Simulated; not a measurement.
# Ta, HSE06: a self-consistent calculation at fixed positions

Program: an electronic-structure code (development build), plane waves with its own PAW datasets. The cell is a known structure type with other elements put in, then strained and with its atoms displaced. It was generated, and needn't be a real material.

## Input

Lengths are in Å, energies in eV and positions fractional. Keys for the starting density, mixing and convergence are left out.

```yaml
crystal:
  lattice:
    - [-0.049476, 2.085867, 2.102772]
    - [2.020635, 0.027264, 2.026032]
    - [2.083283, 2.071776, -0.035384]
  atoms:
    - { symbol: Ta, position: [0.044828, 0.03537, 0.899657] }
kpoints:
  mp_grid: { grid: [5, 5, 5], shift: [0, 0, 0] }
magnetization:
  spin_polarized: false
scf:
  occupations: { method: fermi_dirac }
hamiltonian:
  pseudopotentials: { kind: paw }
  xc: hse06
basis:
  ecutwfc: 420
```

## Result

The hybrid ran on the mesh above. Its free energy and density were then corrected to a 7×8×7 mesh, by adding the change that a PBE run showed between the two meshes.

- Free energy: -9932.4551 eV per cell, -9932.4551 eV per atom (its zero depends on the PAW datasets)
- Valence electrons: 13
- k-points at the start of the run: 63
- Spin: not polarised

Electrons near each atom are the smooth valence density's integral over a sphere (radii in Å: Ta 1.40). The spheres may overlap, only waves up to 11 Å⁻¹ are summed, and the values aren't ionic charges.

| Atom | Electrons |
|---|---|
| Ta 1 | 11.34 |

Long-wave Fourier components of the smooth valence density, as its integral over the cell times exp(-iG·r), in electrons:

| h k l | d, Å | Re | Im |
|---|---|---|---|
| 1 0 0 | 2.449 | 4.71 | -1.36 |
| 0 0 1 | 2.427 | 3.90 | 2.85 |
| 1 1 1 | 2.373 | 4.61 | 0.59 |
| 0 1 0 | 2.331 | 4.39 | -0.99 |
| 1 1 0 | 2.079 | 3.19 | -1.76 |
| 0 1 1 | 2.074 | 3.33 | 1.44 |
| 1 0 1 | 2.065 | 3.38 | 1.23 |
| 1 0 -1 | 1.510 | 1.03 | -1.33 |
| 2 1 1 | 1.480 | 1.55 | -0.24 |
| 1 1 2 | 1.469 | 1.11 | 1.05 |
| 1 -1 0 | 1.458 | 1.48 | -0.09 |
| 0 1 -1 | 1.451 | 0.95 | -1.09 |
| 1 2 1 | 1.431 | 1.36 | -0.13 |
| 2 1 0 | 1.278 | 0.48 | -0.48 |

This state isn't known to be the ground state.
